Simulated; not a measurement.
# Cd2Te2, a composed functional: a self-consistent calculation at fixed positions

Program: an electronic-structure code (development build), plane waves with its own PAW datasets. The cell is a slab in vacuum. It was generated, and needn't be a real material.

## Input

Lengths are in Å, energies in eV and positions fractional. Keys for the starting density, mixing and convergence are left out.

```yaml
crystal:
  lattice:
    - [3.371586, 0.0, 0.0]
    - [0.068327, 4.427209, 0.0]
    - [0.0, 0.0, 21.0720824]
  atoms:
    - { symbol: Cd, position: [0.019996, 0.473764, 0.48115093] }
    - { symbol: Cd, position: [0.506418, 0.003987, 0.52150288] }
    - { symbol: Te, position: [0.007101, 0.009151, 0.40337731] }
    - { symbol: Te, position: [0.534385, 0.487443, 0.59662269] }
kpoints:
  mp_grid: { grid: [5, 4, 1], shift: [0.0, 0.0, 0.0] }
magnetization:
  spin_polarized: false
scf:
  occupations: { method: gaussian, width: 0.0171 }
  lower_state_search: "off"
hamiltonian:
  pseudopotentials: { kind: paw }
  xc:
    exchange: { pbe: { weight: 1.0, kappa: 0.775, mu: 0.2202 } }
    correlation: pbesol
efield:
  axis: 3
  dipole_correction: true
  amplitude: 0.158
basis:
  ecutwfc: 420
```

## Result

- Free energy: -30505.6258 eV per cell, -7626.4064 eV per atom (its zero depends on the PAW datasets)
- Energy extrapolated to zero smearing: -30505.6253 eV per cell
- Valence electrons: 72
- k-points at the start of the run: 11
- Spin: not polarised

Electrons near each atom are the smooth valence density's integral over a sphere (radii in Å: Cd 1.40, Te 1.40). The spheres may overlap, only waves up to 11 Å⁻¹ are summed, and the values aren't ionic charges.

| Atom | Electrons |
|---|---|
| Cd 1 | 18.95 |
| Cd 2 | 18.95 |
| Te 3 | 14.13 |
| Te 4 | 14.14 |

Long-wave Fourier components of the smooth valence density, as its integral over the cell times exp(-iG·r), in electrons:

| h k l | d, Å | Re | Im |
|---|---|---|---|
| 0 0 1 | 21.072 | -65.2 | 0.30 |
| 0 0 2 | 10.536 | 47.8 | -0.60 |
| 0 0 3 | 7.024 | -27.0 | 0.85 |
| 0 0 4 | 5.268 | 10.3 | -1.02 |
| 0 1 0 | 4.427 | 0.24 | -4.75 |
| 0 1 1 | 4.333 | -0.31 | -5.23 |
| 0 1 -1 | 4.333 | -0.08 | 14.0 |
| 0 0 5 | 4.214 | -2.13 | 1.09 |
| 0 1 2 | 4.082 | 0.35 | 10.5 |
| 0 1 -2 | 4.082 | -0.20 | -17.4 |
| 0 1 3 | 3.745 | -0.39 | -7.89 |
| 0 1 -3 | 3.745 | 0.59 | 12.5 |
| 0 0 6 | 3.512 | 2.58 | -1.08 |
| 0 1 4 | 3.389 | 0.44 | -1.74 |

This state isn't known to be the ground state.
